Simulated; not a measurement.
# Al2BrSm2, r2SCAN: a self-consistent calculation at fixed positions

Program: an electronic-structure code (development build), plane waves with its own PAW datasets. The cell is a known structure type with other elements put in, then strained and with its atoms displaced. It was generated, and needn't be a real material.

## Input

Lengths are in Å, energies in eV and positions fractional. Keys for the starting density, mixing and convergence are left out.

```yaml
crystal:
  lattice:
    - [4.542878, -0.102446, -0.031362]
    - [-2.36016, 3.930501, -0.008962]
    - [-0.04987, -0.045247, 7.127586]
  atoms:
    - { symbol: Al, position: [0.329647, 0.684721, 0.664232] }
    - { symbol: Al, position: [0.663144, 0.334763, 0.345304] }
    - { symbol: Br, position: [0.991415, 0.968366, 8.9e-05] }
    - { symbol: Sm, position: [0.312355, 0.658604, 0.235582] }
    - { symbol: Sm, position: [0.678526, 0.335991, 0.740558] }
kpoints:
  mp_grid: { grid: [5, 5, 3], shift: [0.0, 0.0, 0.0] }
magnetization:
  spin_polarized: false
scf:
  occupations: { method: fermi_dirac }
  lower_state_search: standard
hamiltonian:
  pseudopotentials: { kind: paw }
  xc: r2scan
basis:
  ecutwfc: 500
```

## Result

- Free energy: -20378.9622 eV per cell, -4075.7924 eV per atom (its zero depends on the PAW datasets)
- Energy extrapolated to zero smearing: -20378.8202 eV per cell
- Valence electrons: 45
- k-points at the start of the run: 38
- Spin: not polarised

Electrons near each atom are the smooth valence density's integral over a sphere (radii in Å: Al 1.40, Br 1.40, Sm 1.40). The spheres may overlap, only waves up to 11 Å⁻¹ are summed, and the values aren't ionic charges.

| Atom | Electrons |
|---|---|
| Al 1 | 2.25 |
| Al 2 | 2.21 |
| Br 3 | 6.15 |
| Sm 4 | 13.87 |
| Sm 5 | 13.96 |

Long-wave Fourier components of the smooth valence density, as its integral over the cell times exp(-iG·r), in electrons:

| h k l | d, Å | Re | Im |
|---|---|---|---|
| 0 0 1 | 7.127 | 3.72 | 0.11 |
| 1 -1 0 | 3.997 | -9.41 | -0.88 |
| 0 1 0 | 3.876 | -8.30 | 0.69 |
| 1 0 0 | 3.841 | -5.68 | -0.06 |
| 0 0 2 | 3.563 | -16.9 | -2.97 |
| 1 -1 -1 | 3.495 | -11.2 | 0.72 |
| 1 -1 1 | 3.478 | 19.0 | 0.84 |
| 0 1 -1 | 3.424 | -11.5 | 1.62 |
| 1 0 -1 | 3.408 | 20.2 | -0.66 |
| 0 1 1 | 3.386 | 18.7 | 2.25 |
| 1 0 1 | 3.355 | -12.5 | -1.66 |
| 1 -1 -2 | 2.668 | 10.2 | -1.52 |
| 1 -1 2 | 2.652 | 11.6 | 1.15 |
| 0 1 -2 | 2.641 | 9.56 | -0.54 |

This state isn't known to be the ground state.
